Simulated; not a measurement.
# Er2H4, PBE: a self-consistent calculation at fixed positions

Program: an electronic-structure code (development build), plane waves with its own PAW datasets. The cell is a slab in vacuum. It was generated, and needn't be a real material.

## Input

Lengths are in Å, energies in eV and positions fractional. Keys for the starting density, mixing and convergence are left out.

```yaml
crystal:
  lattice:
    - [5.234337, 0.0, 0.0]
    - [0.085015, 3.763677, 0.0]
    - [0.0, 0.0, 19.18035007]
  atoms:
    - { symbol: Er, position: [0.257157, 0.372413, 0.44316188] }
    - { symbol: Er, position: [0.779248, 0.810565, 0.55683812] }
    - { symbol: H, position: [0.532628, 0.693105, 0.46053771] }
    - { symbol: H, position: [0.038117, 0.291812, 0.54266034] }
    - { symbol: H, position: [0.045401, 0.756745, 0.45792188] }
    - { symbol: H, position: [0.598772, 0.356269, 0.53909211] }
kpoints:
  mp_grid: { grid: [4, 5, 1], shift: [0.5, 0.5, 0.0] }
magnetization:
  spin_polarized: false
scf:
  occupations: { method: gaussian, width: 0.0357 }
  lower_state_search: "off"
hamiltonian:
  pseudopotentials: { kind: paw }
  xc: pbe
efield:
  axis: 3
  dipole_correction: true
basis:
  ecutwfc: 420
```

## Result

- Free energy: -24234.8376 eV per cell, -4039.1396 eV per atom (its zero depends on the PAW datasets)
- Energy extrapolated to zero smearing: -24234.7999 eV per cell
- Valence electrons: 48
- k-points at the start of the run: 10
- Spin: not polarised

Electrons near each atom are the smooth valence density's integral over a sphere (radii in Å: Er 1.40, H 0.66). The spheres may overlap, only waves up to 11 Å⁻¹ are summed, and the values aren't ionic charges.

| Atom | Electrons |
|---|---|
| Er 1 | 20.10 |
| Er 2 | 19.99 |
| H 3 | 0.68 |
| H 4 | 0.65 |
| H 5 | 0.71 |
| H 6 | 0.68 |

Long-wave Fourier components of the smooth valence density, as its integral over the cell times exp(-iG·r), in electrons:

| h k l | d, Å | Re | Im |
|---|---|---|---|
| 0 0 1 | 19.180 | -44.6 | 0.00 |
| 0 0 2 | 9.590 | 35.2 | -0.01 |
| 0 0 3 | 6.394 | -21.9 | 0.01 |
| 1 0 0 | 5.233 | 2.69 | -0.03 |
| 1 0 1 | 5.048 | -15.2 | 1.52 |
| 1 0 -1 | 5.048 | 10.2 | -1.49 |
| 0 0 4 | 4.795 | 7.38 | 0.00 |
| 1 0 2 | 4.594 | 25.2 | -2.73 |
| 1 0 -2 | 4.594 | -21.3 | 2.77 |
| 1 0 3 | 4.050 | -31.1 | 3.47 |
| 1 0 -3 | 4.050 | 28.7 | -3.61 |
| 0 0 5 | 3.836 | 6.09 | -0.01 |
| 0 1 0 | 3.764 | -6.42 | 3.62 |
| 0 1 1 | 3.693 | -2.36 | 2.51 |

This state isn't known to be the ground state.
